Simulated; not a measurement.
# Bi2K6, PBE: a self-consistent calculation at fixed positions

Program: an electronic-structure code (development build), plane waves with its own PAW datasets. The cell is disordered. It was generated, and needn't be a real material.

## Input

Lengths are in Å, energies in eV and positions fractional. Keys for the starting density, mixing and convergence are left out.

```yaml
crystal:
  lattice:
    - [8.980485, -0.050513, -0.555525]
    - [0.723027, 6.183407, 1.02856]
    - [0.191904, -1.262415, 7.212142]
  atoms:
    - { symbol: Bi, position: [0.430933, 0.51628, 0.412121] }
    - { symbol: Bi, position: [0.517234, 0.341485, 0.816155] }
    - { symbol: K, position: [0.792823, 0.365058, 0.234511] }
    - { symbol: K, position: [0.559703, 0.897018, 0.114351] }
    - { symbol: K, position: [0.193547, 0.104419, 0.343517] }
    - { symbol: K, position: [0.00164, 0.147443, 0.807727] }
    - { symbol: K, position: [0.195828, 0.616974, 0.014673] }
    - { symbol: K, position: [0.729512, 0.743051, 0.646768] }
kpoints:
  mp_grid: { grid: [2, 3, 3], shift: [0.5, 0.5, 0.0] }
magnetization:
  spin_polarized: false
scf:
  occupations: { method: fermi_dirac, width: 0.0114 }
  lower_state_search: "off"
hamiltonian:
  pseudopotentials: { kind: paw }
  xc: pbe
basis:
  ecutwfc: 420
```

## Result

- Free energy: -34020.2893 eV per cell, -4252.5362 eV per atom (its zero depends on the PAW datasets)
- Energy extrapolated to zero smearing: -34020.2891 eV per cell
- Valence electrons: 84
- k-points at the start of the run: 9
- Spin: not polarised

Electrons near each atom are the smooth valence density's integral over a sphere (radii in Å: Bi 1.40, K 1.40). The spheres may overlap, only waves up to 11 Å⁻¹ are summed, and the values aren't ionic charges.

| Atom | Electrons |
|---|---|
| Bi 1 | 12.83 |
| Bi 2 | 12.79 |
| K 3 | 7.83 |
| K 4 | 7.83 |
| K 5 | 7.82 |
| K 6 | 7.82 |
| K 7 | 7.83 |
| K 8 | 7.83 |

Long-wave Fourier components of the smooth valence density, as the integral over the cell of the density times exp(-iG·r), in electrons:

| h k l | d, Å | Re | Im |
|---|---|---|---|
| 1 0 0 | 8.949 | -19.4 | -0.84 |
| 0 0 1 | 7.320 | 2.17 | -1.43 |
| 0 1 0 | 6.279 | -14.2 | -8.59 |
| 1 0 -1 | 5.761 | 11.2 | -0.46 |
| 1 0 1 | 5.576 | -3.41 | 1.15 |
| 1 1 0 | 5.396 | 14.1 | -1.59 |
| 1 -1 0 | 4.917 | 16.3 | 4.02 |
| 0 1 -1 | 4.771 | 0.74 | -2.42 |
| 0 1 1 | 4.761 | 8.12 | -0.78 |
| 2 0 0 | 4.474 | 7.19 | -5.28 |
| 1 1 -1 | 4.390 | 9.66 | 5.54 |
| 1 1 1 | 4.299 | -12.6 | 7.96 |
| 1 -1 -1 | 4.114 | -24.0 | -10.1 |
| 1 -1 1 | 4.051 | -14.8 | 13.4 |

This state isn't known to be the ground state.
